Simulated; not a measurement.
# NaAl2O6Cl, a composed functional: a self-consistent calculation at fixed positions

Program: an electronic-structure code (development build), plane waves with its own PAW datasets. The cell is a known structure type with other elements put in, then strained and with its atoms displaced. It was generated, and needn't be a real material.

## Input

Lengths are in Å, energies in eV and positions fractional. Keys for the starting density, mixing and convergence are left out.

```yaml
crystal:
  lattice:
    - [5.357849, -0.050544, 0.013907]
    - [-2.722697, 4.604482, 0.012242]
    - [0.019515, 0.031103, 7.518486]
  atoms:
    - { symbol: Na, position: [0.989743, 0.015628, 0.006763] }
    - { symbol: Al, position: [0.337416, 0.684224, 0.99722] }
    - { symbol: Al, position: [0.66695, 0.344509, 0.004674] }
    - { symbol: O, position: [0.976591, 0.64203, 0.131765] }
    - { symbol: O, position: [0.347545, 0.331306, 0.136815] }
    - { symbol: O, position: [0.639152, 0.001532, 0.152701] }
    - { symbol: O, position: [0.384979, 0.023684, 0.853084] }
    - { symbol: O, position: [0.617099, 0.612934, 0.877383] }
    - { symbol: O, position: [0.038469, 0.385255, 0.860836] }
    - { symbol: Cl, position: [0.996725, 0.991023, 0.484027] }
kpoints:
  mp_grid: { grid: [4, 4, 3], shift: [0.0, 0.0, 0.0] }
magnetization:
  spin_polarized: false
scf:
  occupations: { method: methfessel_paxton, width: 0.0728 }
  lower_state_search: "off"
hamiltonian:
  pseudopotentials: { kind: paw }
  xc: { exchange: { rpbe: 0.16, slater: 0.84 }, correlation: lyp }
basis:
  ecutwfc: 420
```

## Result

- Free energy: -6812.4558 eV per cell, -681.2456 eV per atom (its zero depends on the PAW datasets)
- Energy extrapolated to zero smearing: -6812.4556 eV per cell
- Valence electrons: 58
- k-points at the start of the run: 26
- Spin: not polarised

Electrons near each atom are the smooth valence density's integral over a sphere (radii in Å: Na 1.40, Al 1.40, O 0.95, Cl 1.28). The spheres may overlap, only waves up to 11 Å⁻¹ are summed, and the values aren't ionic charges.

| Atom | Electrons |
|---|---|
| Na 1 | 8.97 |
| Al 2 | 2.95 |
| Al 3 | 3.32 |
| O 4 | 5.45 |
| O 5 | 5.39 |
| O 6 | 5.40 |
| O 7 | 5.42 |
| O 8 | 5.48 |
| O 9 | 5.42 |
| Cl 10 | 5.71 |

Long-wave Fourier components of the smooth valence density, as its integral over the cell times exp(-iG·r), in electrons:

| h k l | d, Å | Re | Im |
|---|---|---|---|
| 0 0 1 | 7.518 | 28.6 | -1.30 |
| 1 -1 0 | 4.663 | 9.29 | 0.02 |
| 1 0 0 | 4.586 | 7.40 | -0.08 |
| 0 1 0 | 4.579 | 8.03 | -1.74 |
| 1 -1 1 | 3.963 | 0.81 | -0.87 |
| 1 -1 -1 | 3.962 | 1.75 | 1.69 |
| 1 0 1 | 3.930 | 1.60 | -1.39 |
| 0 1 1 | 3.925 | -0.72 | -3.65 |
| 1 0 -1 | 3.900 | -2.17 | 1.54 |
| 0 1 -1 | 3.896 | -1.39 | 0.93 |
| 0 0 2 | 3.759 | 8.39 | 0.33 |
| 1 -1 2 | 2.927 | 9.93 | 0.31 |
| 1 -1 -2 | 2.926 | 12.3 | 0.54 |
| 1 0 2 | 2.920 | 11.5 | -0.46 |

This state isn't known to be the ground state.
